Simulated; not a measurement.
# Ba4Co2O12W2, PBE +U: a self-consistent calculation at fixed positions

Program: an electronic-structure code (development build), plane waves with its own PAW datasets. The cell matches entry 4031514 of the Crystallography Open Database, at 1.030 times its volume per atom.

## Input

Lengths are in Å, energies in eV and positions fractional. Keys for the starting density, mixing and convergence are left out.

```yaml
crystal:
  lattice:
    - [4.09347951, 4.09347951, 8.18695901]
    - [8.18695901, 4.09347951, 4.09347951]
    - [4.09347951, 8.18695901, 4.09347951]
  atoms:
    - { symbol: Ba, position: [0.125, 0.125, 0.125] }
    - { symbol: Ba, position: [0.625, 0.625, 0.625] }
    - { symbol: Ba, position: [0.375, 0.375, 0.375] }
    - { symbol: Ba, position: [0.875, 0.875, 0.875] }
    - { symbol: Co, position: [0.0, 0.0, 0.0], spin: 3.0 }
    - { symbol: Co, position: [0.5, 0.5, 0.5], spin: -3.0 }
    - { symbol: O, position: [0.36875, 0.89375, 0.36875] }
    - { symbol: O, position: [0.86875, 0.39375, 0.86875] }
    - { symbol: O, position: [0.36875, 0.36875, 0.89375] }
    - { symbol: O, position: [0.86875, 0.86875, 0.39375] }
    - { symbol: O, position: [0.13125, 0.60625, 0.13125] }
    - { symbol: O, position: [0.63125, 0.10625, 0.63125] }
    - { symbol: O, position: [0.13125, 0.13125, 0.60625] }
    - { symbol: O, position: [0.63125, 0.63125, 0.10625] }
    - { symbol: O, position: [0.39375, 0.86875, 0.86875] }
    - { symbol: O, position: [0.89375, 0.36875, 0.36875] }
    - { symbol: O, position: [0.10625, 0.63125, 0.63125] }
    - { symbol: O, position: [0.60625, 0.13125, 0.13125] }
    - { symbol: W, position: [0.25, 0.25, 0.25], spin: 1.0 }
    - { symbol: W, position: [0.75, 0.75, 0.75], spin: -1.0 }
kpoints:
  mp_grid: { grid: [4, 4, 4], shift: [0.5, 0.5, 0.5] }
magnetization:
  spin_polarized: true
scf:
  occupations: { method: fermi_dirac, width: 0.0686 }
hamiltonian:
  pseudopotentials: { kind: paw }
  xc: pbe
  hubbard:
    projectors: all-electron-ortho-atomic
    sites: [{ species: Co, l: d, u_eff: 2.78 }]
basis:
  ecutwfc: 420
```

## Result

- Free energy: -61644.5381 eV per cell, -3082.2269 eV per atom (its zero depends on the PAW datasets)
- Energy extrapolated to zero smearing: -61644.5381 eV per cell
- Valence electrons: 174
- k-points at the start of the run: 32 (the crystal's symmetry wasn't imposed)
- Spin: collinear
- Total spin moment of the cell: about 0.0 μB

Electrons near each atom are the smooth valence density's integral over a sphere (radii in Å: Ba 1.40, Co 1.39, O 0.95, W 1.40). The spheres may overlap, only waves up to 11 Å⁻¹ are summed, and the values aren't ionic charges. The spin moments are the program's own, from other spheres that don't overlap.

| Atom | Electrons | Spin moment, μB |
|---|---|---|
| Ba 1 | 7.38 | 0.00 |
| Ba 2 | 7.38 | 0.00 |
| Ba 3 | 7.38 | 0.00 |
| Ba 4 | 7.38 | 0.00 |
| Co 5 | 16.25 | 2.59 |
| Co 6 | 16.25 | -2.59 |
| O 7 | 5.71 | -0.03 |
| O 8 | 5.71 | 0.03 |
| O 9 | 5.71 | -0.03 |
| O 10 | 5.71 | 0.03 |
| O 11 | 5.71 | 0.03 |
| O 12 | 5.71 | -0.03 |
| O 13 | 5.71 | 0.03 |
| O 14 | 5.71 | -0.03 |
| O 15 | 5.71 | 0.03 |
| O 16 | 5.71 | -0.03 |
| O 17 | 5.71 | -0.03 |
| O 18 | 5.71 | 0.03 |
| W 19 | 13.32 | 0.00 |
| W 20 | 13.32 | 0.00 |

Long-wave Fourier components of the smooth valence density, as its integral over the cell times exp(-iG·r), in electrons:

| h k l | d, Å | Re | Im |
|---|---|---|---|
| 2 2 2 | 4.727 | 3.72 | 0.00 |
| 1 0 1 | 4.727 | 3.75 | 0.00 |
| 0 1 1 | 4.727 | 3.72 | 0.00 |
| 1 1 0 | 4.727 | 3.72 | 0.00 |
| 1 1 2 | 4.093 | 46.4 | 0.00 |
| 2 1 1 | 4.093 | 46.4 | 0.00 |
| 1 2 1 | 4.093 | 46.4 | 0.00 |
| 2 3 3 | 2.894 | 33.6 | 0.00 |
| 3 2 3 | 2.894 | 33.7 | 0.00 |
| 3 3 2 | 2.894 | 33.6 | 0.00 |
| 1 -1 0 | 2.894 | 33.7 | 0.00 |
| 0 1 -1 | 2.894 | 33.7 | 0.00 |
| 1 0 -1 | 2.894 | 33.6 | 0.00 |
| 3 3 4 | 2.469 | 12.4 | 0.00 |

This state isn't known to be the ground state.
